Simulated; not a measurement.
# Ti2O6Ba2, r2SCAN: a self-consistent calculation at fixed positions

Program: an electronic-structure code (development build), plane waves with its own PAW datasets. The cell matches entry 1525437 of the Crystallography Open Database, at 1.040 times its volume per atom.

## Input

Lengths are in Å, energies in eV and positions fractional. Keys for the starting density, mixing and convergence are left out.

```yaml
crystal:
  lattice:
    - [4.04392594, 4.04392594, 0.0]
    - [4.04392594, -4.04392594, 0.0]
    - [0.0, 0.0, 4.07786594]
  atoms:
    - { symbol: Ti, position: [0.0, 0.5, 0.51] }
    - { symbol: Ti, position: [0.5, 0.0, 0.51] }
    - { symbol: O, position: [0.25, 0.25, 0.479] }
    - { symbol: O, position: [0.75, 0.75, 0.479] }
    - { symbol: O, position: [0.25, 0.75, 0.479] }
    - { symbol: O, position: [0.75, 0.25, 0.479] }
    - { symbol: O, position: [0.0, 0.5, 0.978] }
    - { symbol: O, position: [0.5, 0.0, 0.978] }
    - { symbol: Ba, position: [0.0, 0.0, 0.0] }
    - { symbol: Ba, position: [0.5, 0.5, 0.0] }
kpoints:
  mp_grid: { grid: [3, 3, 5], shift: [0.5, 0.5, 0.0] }
magnetization:
  spin_polarized: false
scf:
  occupations: { method: methfessel_paxton, width: 0.208 }
hamiltonian:
  pseudopotentials: { kind: paw }
  xc: r2scan
basis:
  ecutwfc: 500
```

## Result

- Free energy: -20367.5074 eV per cell, -2036.7507 eV per atom (its zero depends on the PAW datasets)
- Energy extrapolated to zero smearing: -20367.5074 eV per cell
- Valence electrons: 80
- k-points at the start of the run: 9
- Spin: not polarised

Electrons near each atom are the smooth valence density's integral over a sphere (radii in Å: Ti 1.40, O 0.95, Ba 1.40). The spheres may overlap, only waves up to 11 Å⁻¹ are summed, and the values aren't ionic charges.

| Atom | Electrons |
|---|---|
| Ti 1 | 11.49 |
| Ti 2 | 11.49 |
| O 3 | 5.72 |
| O 4 | 5.72 |
| O 5 | 5.72 |
| O 6 | 5.72 |
| O 7 | 5.72 |
| O 8 | 5.72 |
| Ba 9 | 7.41 |
| Ba 10 | 7.41 |

Long-wave Fourier components of the smooth valence density, as its integral over the cell times exp(-iG·r), in electrons:

| h k l | d, Å | Re | Im |
|---|---|---|---|
| 0 0 1 | 4.078 | -17.0 | -0.19 |
| 1 1 0 | 4.044 | -17.0 | 0.00 |
| 1 -1 0 | 4.044 | -17.0 | 0.00 |
| 1 1 1 | 2.871 | 11.2 | -2.13 |
| 1 1 -1 | 2.871 | 11.2 | 2.13 |
| 1 -1 1 | 2.871 | 11.2 | -2.13 |
| 1 -1 -1 | 2.871 | 11.2 | 2.13 |
| 0 2 0 | 2.860 | 11.1 | 0.00 |
| 2 0 0 | 2.860 | 11.1 | 0.00 |
| 0 2 1 | 2.341 | 14.3 | 3.74 |
| 0 2 -1 | 2.341 | 14.3 | -3.74 |
| 2 0 1 | 2.341 | 14.3 | 3.74 |
| 2 0 -1 | 2.341 | 14.3 | -3.74 |
| 0 0 2 | 2.039 | 29.8 | 3.81 |

This state isn't known to be the ground state.
